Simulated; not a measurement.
# B2W, PBE0: a self-consistent calculation at fixed positions

Program: an electronic-structure code (development build), plane waves with its own PAW datasets. The cell is a known structure type with other elements put in, then strained and with its atoms displaced. It was generated, and needn't be a real material.

## Input

Lengths are in Å, energies in eV and positions fractional. Keys for the starting density, mixing and convergence are left out.

```yaml
crystal:
  lattice:
    - [1.444329, 2.540406, 0.036142]
    - [-1.451687, 2.544654, 0.038474]
    - [-0.002928, 0.054105, 3.778415]
  atoms:
    - { symbol: B, position: [0.277532, 0.343462, 0.496133] }
    - { symbol: B, position: [0.673136, 0.606651, 0.49695] }
    - { symbol: W, position: [0.057484, 0.938267, 0.003515], spin: 1.0 }
kpoints:
  mp_grid: { grid: [7, 7, 5], shift: [0, 0, 0] }
magnetization:
  spin_polarized: true
scf:
  occupations: { method: fermi_dirac, width: 0.0422 }
hamiltonian:
  pseudopotentials: { kind: paw }
  xc: pbe0
basis:
  ecutwfc: 420
```

## Result

- Free energy: -10694.7315 eV per cell, -3564.9105 eV per atom (its zero depends on the PAW datasets)
- Energy extrapolated to zero smearing: -10694.7314 eV per cell
- Valence electrons: 20
- k-points at the start of the run: 123
- Spin: collinear, with every site's spin moment under 0.01 μB

Electrons near each atom are the smooth valence density's integral over a sphere (radii in Å: B 1.15, W 1.40). The spheres may overlap, only waves up to 11 Å⁻¹ are summed, and the values aren't ionic charges.

| Atom | Electrons |
|---|---|
| B 1 | 3.61 |
| B 2 | 3.61 |
| W 3 | 12.56 |

Long-wave Fourier components of the smooth valence density, as its integral over the cell times exp(-iG·r), in electrons:

| h k l | d, Å | Re | Im |
|---|---|---|---|
| 0 0 1 | 3.777 | 5.37 | -0.29 |
| 1 1 0 | 2.542 | 4.87 | -0.19 |
| 0 1 0 | 2.519 | 3.88 | 1.99 |
| 1 0 0 | 2.513 | 4.75 | -2.18 |
| 1 1 1 | 2.138 | 5.01 | 0.24 |
| 0 1 1 | 2.111 | 4.93 | 1.69 |
| 1 0 1 | 2.105 | 4.27 | -1.52 |
| 1 1 -1 | 2.081 | 4.70 | 0.38 |
| 0 1 -1 | 2.081 | 4.70 | 1.77 |
| 1 0 -1 | 2.080 | 4.23 | -1.32 |
| 0 0 2 | 1.889 | 4.40 | -0.11 |
| 1 1 2 | 1.537 | 1.83 | -0.06 |
| 0 1 2 | 1.523 | 1.60 | 0.57 |
| 1 0 2 | 1.519 | 1.74 | -0.70 |

This state isn't known to be the ground state.
